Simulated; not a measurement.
# Br2FRb4, r2SCAN: a self-consistent calculation at fixed positions

Program: an electronic-structure code (development build), plane waves with its own PAW datasets. The cell is a known structure type with other elements put in, at an estimated volume. It was generated, and needn't be a real material.

## Input

Lengths are in Å, energies in eV and positions fractional. Keys for the starting density, mixing and convergence are left out.

```yaml
crystal:
  lattice:
    - [0.0, 5.533513, 0.0]
    - [5.533513, 0.0, 0.0]
    - [2.766756, 2.766756, -8.766816]
  atoms:
    - { symbol: Br, position: [0.35614, 0.35614, 0.28772] }
    - { symbol: Br, position: [0.64386, 0.64386, 0.71228] }
    - { symbol: F, position: [0.0, 0.0, 0.0] }
    - { symbol: Rb, position: [0.15489, 0.15489, 0.69022] }
    - { symbol: Rb, position: [0.84511, 0.84511, 0.30978] }
    - { symbol: Rb, position: [0.5, 0.0, 0.0] }
    - { symbol: Rb, position: [0.0, 0.5, 0.0] }
kpoints:
  mp_grid: { grid: [4, 4, 2], shift: [0.5, 0.5, 0.5] }
magnetization:
  spin_polarized: false
scf:
  occupations: { method: fermi_dirac }
  lower_state_search: "off"
hamiltonian:
  pseudopotentials: { kind: paw }
  xc: r2scan
basis:
  ecutwfc: 500
```

## Result

- Free energy: -19516.9417 eV per cell, -2788.1345 eV per atom (its zero depends on the PAW datasets)
- Energy extrapolated to zero smearing: -19516.9127 eV per cell
- Valence electrons: 57
- k-points at the start of the run: 10
- Spin: not polarised

Electrons near each atom are the smooth valence density's integral over a sphere (radii in Å: Br 1.40, F 0.96, Rb 1.40). The spheres may overlap, only waves up to 11 Å⁻¹ are summed, and the values aren't ionic charges.

| Atom | Electrons |
|---|---|
| Br 1 | 6.06 |
| Br 2 | 6.06 |
| F 3 | 6.73 |
| Rb 4 | 7.45 |
| Rb 5 | 7.45 |
| Rb 6 | 7.47 |
| Rb 7 | 7.47 |

Long-wave Fourier components of the smooth valence density, as its integral over the cell times exp(-iG·r), in electrons:

| h k l | d, Å | Re | Im |
|---|---|---|---|
| 0 0 1 | 8.767 | 13.9 | 0.00 |
| 0 1 1 | 5.277 | 7.38 | 0.00 |
| 1 0 1 | 5.277 | 7.38 | 0.00 |
| 0 1 0 | 5.277 | 7.38 | 0.00 |
| 1 0 0 | 5.277 | 7.38 | 0.00 |
| 0 0 2 | 4.383 | 1.15 | 0.00 |
| 0 1 2 | 4.018 | 3.42 | 0.00 |
| 0 1 -1 | 4.018 | 3.42 | 0.00 |
| 1 0 2 | 4.018 | 3.42 | 0.00 |
| 1 0 -1 | 4.018 | 3.42 | 0.00 |
| 1 1 1 | 3.913 | 14.8 | 0.00 |
| 1 -1 0 | 3.913 | 14.8 | 0.00 |
| 1 -1 1 | 3.573 | -9.45 | 0.00 |
| 1 -1 -1 | 3.573 | -9.45 | 0.00 |

This state isn't known to be the ground state.
